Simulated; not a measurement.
# Ge2Br6Rb2, a composed functional: a self-consistent calculation at fixed positions

Program: an electronic-structure code (development build), plane waves with its own PAW datasets. The cell is a known structure type with other elements put in, at an estimated volume. It was generated, and needn't be a real material.

## Input

Lengths are in Å, energies in eV and positions fractional. Keys for the starting density, mixing and convergence are left out.

```yaml
crystal:
  lattice:
    - [8.34741, 0.0, 0.0]
    - [0.0, 7.253301, 0.0]
    - [-1.705168, 0.0, 5.816153]
  atoms:
    - { symbol: Ge, position: [0.1205, 0.25, 0.0738] }
    - { symbol: Ge, position: [0.8795, 0.75, 0.9262] }
    - { symbol: Br, position: [0.1256, 0.25, 0.6761] }
    - { symbol: Br, position: [0.8744, 0.75, 0.3239] }
    - { symbol: Br, position: [0.3233, 0.0062, 0.1878] }
    - { symbol: Br, position: [0.6767, 0.5062, 0.8122] }
    - { symbol: Br, position: [0.6767, 0.9938, 0.8122] }
    - { symbol: Br, position: [0.3233, 0.4938, 0.1878] }
    - { symbol: Rb, position: [0.7057, 0.25, 0.3257] }
    - { symbol: Rb, position: [0.2943, 0.75, 0.6743] }
kpoints:
  mp_grid: { grid: [3, 3, 3], shift: [0.5, 0.5, 0.5] }
magnetization:
  spin_polarized: false
scf:
  occupations: { method: cold, width: 0.1011 }
  lower_state_search: "off"
hamiltonian:
  pseudopotentials: { kind: paw }
  xc: { exchange: r2scan, correlation: pbesol }
basis:
  ecutwfc: 500
```

## Result

- Free energy: -31992.4304 eV per cell, -3199.2430 eV per atom (its zero depends on the PAW datasets)
- Energy extrapolated to zero smearing: -31992.4304 eV per cell
- Valence electrons: 88
- k-points at the start of the run: 10
- Spin: not polarised

Electrons near each atom are the smooth valence density's integral over a sphere (radii in Å: Ge 1.40, Br 1.40, Rb 1.40). The spheres may overlap, only waves up to 11 Å⁻¹ are summed, and the values aren't ionic charges.

| Atom | Electrons |
|---|---|
| Ge 1 | 12.78 |
| Ge 2 | 12.78 |
| Br 3 | 6.14 |
| Br 4 | 6.14 |
| Br 5 | 6.16 |
| Br 6 | 6.16 |
| Br 7 | 6.16 |
| Br 8 | 6.16 |
| Rb 9 | 7.45 |
| Rb 10 | 7.45 |

Long-wave Fourier components of the smooth valence density, as its integral over the cell times exp(-iG·r), in electrons:

| h k l | d, Å | Re | Im |
|---|---|---|---|
| 1 0 0 | 8.010 | 12.4 | 0.00 |
| 0 0 1 | 5.816 | 19.1 | 0.00 |
| 1 0 -1 | 5.499 | 17.3 | 0.00 |
| 1 1 0 | 5.377 | -11.9 | 0.00 |
| 1 -1 0 | 5.377 | 11.9 | 0.00 |
| 0 1 1 | 4.537 | -13.2 | 0.00 |
| 0 1 -1 | 4.537 | 13.2 | 0.00 |
| 1 1 -1 | 4.382 | -18.1 | 0.00 |
| 1 -1 -1 | 4.382 | 18.1 | 0.00 |
| 1 0 1 | 4.180 | 3.89 | 0.00 |
| 2 0 0 | 4.005 | -18.6 | 0.00 |
| 2 0 -1 | 3.842 | -3.19 | 0.00 |
| 0 2 0 | 3.627 | -23.5 | 0.00 |
| 1 1 1 | 3.622 | -14.3 | 0.00 |

This state isn't known to be the ground state.
